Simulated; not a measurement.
# ScN, PBE: a self-consistent calculation at fixed positions

Program: an electronic-structure code (development build), plane waves with its own PAW datasets. The cell matches entry 1011317 of the Crystallography Open Database, at 1.017 times its volume per atom.

## Input

Lengths are in Å, energies in eV and positions fractional. Keys for the starting density, mixing and convergence are left out.

```yaml
crystal:
  lattice:
    - [0.0, 2.232256, 2.232256]
    - [2.232256, 0.0, 2.232256]
    - [2.232256, 2.232256, 0.0]
  atoms:
    - { symbol: Sc, position: [0.0, 0.0, 0.0] }
    - { symbol: "N", position: [0.5, 0.5, 0.5] }
kpoints:
  mp_grid: { grid: [7, 7, 7], shift: [0.0, 0.0, 0.0] }
magnetization:
  spin_polarized: false
scf:
  occupations: { method: fermi_dirac }
  lower_state_search: "off"
hamiltonian:
  pseudopotentials: { kind: paw }
  xc: pbe
basis:
  ecutwfc: 420
```

## Result

- Free energy: -2523.6106 eV per cell, -1261.8053 eV per atom (its zero depends on the PAW datasets)
- Energy extrapolated to zero smearing: -2523.6087 eV per cell
- Valence electrons: 16
- k-points at the start of the run: 20
- Spin: not polarised

Electrons near each atom are the smooth valence density's integral over a sphere (radii in Å: Sc 1.40, N 1.02). The spheres may overlap, only waves up to 11 Å⁻¹ are summed, and the values aren't ionic charges.

| Atom | Electrons |
|---|---|
| Sc 1 | 10.03 |
| N 2 | 4.94 |

Long-wave Fourier components of the smooth valence density, as its integral over the cell times exp(-iG·r), in electrons:

| h k l | d, Å | Re | Im |
|---|---|---|---|
| 0 0 1 | 2.578 | 2.49 | 0.00 |
| 0 1 0 | 2.578 | 2.49 | 0.00 |
| 1 0 0 | 2.578 | 2.49 | 0.00 |
| 1 1 1 | 2.578 | 2.49 | 0.00 |
| 0 1 1 | 2.232 | 7.24 | 0.00 |
| 1 0 1 | 2.232 | 7.24 | 0.00 |
| 1 1 0 | 2.232 | 7.24 | 0.00 |
| 1 2 1 | 1.578 | 3.84 | 0.00 |
| 2 1 1 | 1.578 | 3.84 | 0.00 |
| 0 1 -1 | 1.578 | 3.84 | 0.00 |
| 1 0 -1 | 1.578 | 3.84 | 0.00 |
| 1 1 2 | 1.578 | 3.84 | 0.00 |
| 1 -1 0 | 1.578 | 3.84 | 0.00 |
| 0 1 2 | 1.346 | 1.09 | 0.00 |

This state isn't known to be the ground state.
